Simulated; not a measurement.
# C3OH8, a composed functional: a self-consistent calculation at fixed positions

Program: an electronic-structure code (development build), plane waves with its own PAW datasets. The system is an isolated atom, molecule or cluster in a periodic box.

## Input

Lengths are in Å, energies in eV and positions fractional. Keys for the starting density, mixing and convergence are left out.

```yaml
crystal:
  lattice:
    - [14.177907, 0.0, 0.0]
    - [0.0, 13.829338, 0.0]
    - [0.0, 0.0, 14.023215]
  atoms:
    - { symbol: C, position: [0.436689139, 0.45917971, 0.493558856] }
    - { symbol: C, position: [0.489971078, 0.540908679, 0.451771634] }
    - { symbol: C, position: [0.569245298, 0.563962815, 0.518880928] }
    - { symbol: O, position: [0.389172695, 0.481150025, 0.583074775] }
    - { symbol: H, position: [0.480678237, 0.38954717, 0.507361762] }
    - { symbol: H, position: [0.379969998, 0.432019832, 0.448300566] }
    - { symbol: H, position: [0.510251395, 0.520069886, 0.384161525] }
    - { symbol: H, position: [0.444147237, 0.597600223, 0.450084084] }
    - { symbol: H, position: [0.544913298, 0.603508394, 0.580845452] }
    - { symbol: H, position: [0.620030002, 0.61045283, 0.475851787] }
    - { symbol: H, position: [0.602701034, 0.504761794, 0.542465161] }
    - { symbol: H, position: [0.381463263, 0.421876814, 0.615838475] }
kpoints:
  mp_grid: { grid: [1, 1, 1], shift: [0, 0, 0] }
magnetization:
  spin_polarized: false
scf:
  occupations: { method: fermi_dirac }
hamiltonian:
  pseudopotentials: { kind: paw }
  xc:
    exchange: pbe
    correlation: pbe
    exx: { coeff: 0.271, omega: 0.217 }
basis:
  ecutwfc: 420
```

## Result

- Free energy: -1447.9898 eV per cell, -120.6658 eV per atom (its zero depends on the PAW datasets)
- Valence electrons: 26
- k-points at the start of the run: 1
- Spin: not polarised

Electrons near each atom are the smooth valence density's integral over a sphere (radii in Å: C 1.06, O 0.95, H 0.66). The spheres may overlap, only waves up to 11 Å⁻¹ are summed, and the values aren't ionic charges.

| Atom | Electrons |
|---|---|
| C 1 | 4.70 |
| C 2 | 4.92 |
| C 3 | 4.74 |
| O 4 | 5.98 |
| H 5 | 0.82 |
| H 6 | 0.90 |
| H 7 | 0.96 |
| H 8 | 0.98 |
| H 9 | 0.89 |
| H 10 | 0.83 |
| H 11 | 1.00 |
| H 12 | 1.12 |

Long-wave Fourier components of the smooth valence density, as its integral over the cell times exp(-iG·r), in electrons:

| h k l | d, Å | Re | Im |
|---|---|---|---|
| 1 0 0 | 14.178 | -22.3 | -4.13 |
| 0 0 1 | 14.023 | -23.7 | 2.16 |
| 0 1 0 | 13.829 | -23.8 | 1.39 |
| 1 0 1 | 9.970 | 21.9 | 2.11 |
| 1 0 -1 | 9.970 | 18.8 | 4.74 |
| 1 1 0 | 9.900 | 18.0 | 2.70 |
| 1 -1 0 | 9.900 | 22.8 | 5.53 |
| 0 1 1 | 9.847 | 22.3 | -3.44 |
| 0 1 -1 | 9.847 | 21.1 | 0.72 |
| 1 1 1 | 8.088 | -18.4 | -1.26 |
| 1 1 -1 | 8.088 | -14.4 | -2.92 |
| 1 -1 1 | 8.088 | -21.9 | -3.09 |
| 1 -1 -1 | 8.088 | -19.8 | -6.47 |
| 2 0 0 | 7.089 | 13.2 | 6.06 |

This state isn't known to be the ground state.
